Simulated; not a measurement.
# Mg4Pt2Si2, HSE06: a self-consistent calculation at fixed positions

Program: an electronic-structure code (development build), plane waves with its own PAW datasets. The cell matches entry 9007784 of the Crystallography Open Database, at 0.984 times its volume per atom.

## Input

Lengths are in Å, energies in eV and positions fractional. Keys for the starting density, mixing and convergence are left out.

```yaml
crystal:
  lattice:
    - [2.115219, 3.663665, 0.0]
    - [-2.115219, 3.663665, 0.0]
    - [0.0, 0.0, 8.494687]
  atoms:
    - { symbol: Mg, position: [0.33333, 0.33334, 0.5782] }
    - { symbol: Mg, position: [0.66666, 0.66667, 0.0782] }
    - { symbol: Mg, position: [0.33333, 0.33334, 0.9218] }
    - { symbol: Mg, position: [0.66667, 0.66667, 0.4218] }
    - { symbol: Pt, position: [0.33333, 0.33334, 0.25] }
    - { symbol: Pt, position: [0.66666, 0.66667, 0.75] }
    - { symbol: Si, position: [0.0, 0.0, 0.25] }
    - { symbol: Si, position: [0.0, 0.0, 0.75] }
kpoints:
  mp_grid: { grid: [3, 3, 1], shift: [0, 0, 0] }
magnetization:
  spin_polarized: false
scf:
  occupations: { method: fermi_dirac }
hamiltonian:
  pseudopotentials: { kind: paw }
  xc: hse06
basis:
  ecutwfc: 420
```

## Result

The hybrid ran on the mesh above. Its free energy and density were then corrected to a 5×5×2 mesh, by adding the change that a PBE run showed between the two meshes.

- Free energy: -34024.7145 eV per cell, -4253.0893 eV per atom (its zero depends on the PAW datasets)
- Valence electrons: 84
- k-points at the start of the run: 3
- Spin: not polarised

Electrons near each atom are the smooth valence density's integral over a sphere (radii in Å: Mg 1.40, Pt 1.40, Si 1.40). The spheres may overlap, only waves up to 11 Å⁻¹ are summed, and the values aren't ionic charges.

| Atom | Electrons |
|---|---|
| Mg 1 | 9.14 |
| Mg 2 | 9.14 |
| Mg 3 | 9.14 |
| Mg 4 | 9.14 |
| Pt 5 | 17.31 |
| Pt 6 | 17.31 |
| Si 7 | 3.55 |
| Si 8 | 3.55 |

Long-wave Fourier components of the smooth valence density, as its integral over the cell times exp(-iG·r), in electrons:

| h k l | d, Å | Re | Im |
|---|---|---|---|
| 0 0 2 | 4.247 | -14.0 | 0.00 |
| 1 1 0 | 3.664 | -24.9 | 0.00 |
| 0 1 0 | 3.664 | -24.9 | 0.00 |
| 1 0 0 | 3.664 | -24.9 | 0.00 |
| 1 1 1 | 3.364 | 8.62 | 0.00 |
| 1 1 -1 | 3.364 | -8.62 | 0.00 |
| 0 1 1 | 3.364 | -8.62 | 0.00 |
| 0 1 -1 | 3.364 | 8.62 | 0.00 |
| 1 0 1 | 3.364 | -8.62 | 0.00 |
| 1 0 -1 | 3.364 | 8.62 | 0.00 |
| 0 1 2 | 2.774 | 0.86 | 0.00 |
| 0 1 -2 | 2.774 | 0.86 | 0.00 |
| 1 0 2 | 2.774 | 0.86 | 0.00 |
| 1 0 -2 | 2.774 | 0.86 | 0.00 |

This state isn't known to be the ground state.
